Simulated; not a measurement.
# BrO, PBE: a self-consistent calculation at fixed positions

Program: an electronic-structure code (development build), plane waves with its own PAW datasets. The cell is a known structure type with other elements put in, then strained and with its atoms displaced. It was generated, and needn't be a real material.

## Input

Lengths are in Å, energies in eV and positions fractional. Keys for the starting density, mixing and convergence are left out.

```yaml
crystal:
  lattice:
    - [0.083154, 2.505002, 2.509879]
    - [2.639148, -0.02898, 2.622013]
    - [2.583002, 2.560991, 0.027165]
  atoms:
    - { symbol: Br, position: [0.98587, 0.036323, 0.9795] }
    - { symbol: O, position: [0.52552, 0.48415, 0.533103] }
kpoints:
  mp_grid: { grid: [6, 6, 6], shift: [0.0, 0.0, 0.5] }
magnetization:
  spin_polarized: false
scf:
  occupations: { method: fermi_dirac }
  lower_state_search: "off"
hamiltonian:
  pseudopotentials: { kind: paw }
  xc: pbe
basis:
  ecutwfc: 420
```

## Result

- Free energy: -3345.8771 eV per cell, -1672.9386 eV per atom (its zero depends on the PAW datasets)
- Energy extrapolated to zero smearing: -3345.8430 eV per cell
- Valence electrons: 13
- k-points at the start of the run: 108
- Spin: not polarised

Electrons near each atom are the smooth valence density's integral over a sphere (radii in Å: Br 1.40, O 0.95). The spheres may overlap, only waves up to 11 Å⁻¹ are summed, and the values aren't ionic charges.

| Atom | Electrons |
|---|---|
| Br 1 | 5.70 |
| O 2 | 5.25 |

Long-wave Fourier components of the smooth valence density, as the integral over the cell of the density times exp(-iG·r), in electrons:

| h k l | d, Å | Re | Im |
|---|---|---|---|
| 0 1 0 | 3.027 | -1.63 | -1.03 |
| 1 1 1 | 2.981 | -1.46 | 1.10 |
| 0 0 1 | 2.940 | -1.58 | 1.19 |
| 1 0 0 | 2.855 | -1.67 | 0.87 |
| 0 1 1 | 2.567 | 5.68 | -0.60 |
| 1 1 0 | 2.549 | 5.64 | -0.49 |
| 1 0 1 | 2.546 | 5.44 | -0.96 |
| 1 2 1 | 1.860 | 3.01 | -0.55 |
| 0 1 -1 | 1.833 | 2.83 | 0.61 |
| 1 1 2 | 1.819 | 2.63 | -1.10 |
| 1 -1 0 | 1.797 | 2.72 | -0.52 |
| 2 1 1 | 1.772 | 2.51 | -0.97 |
| 1 0 -1 | 1.761 | 2.61 | 0.10 |
| 1 2 0 | 1.574 | -1.90 | -0.09 |

This state isn't known to be the ground state.
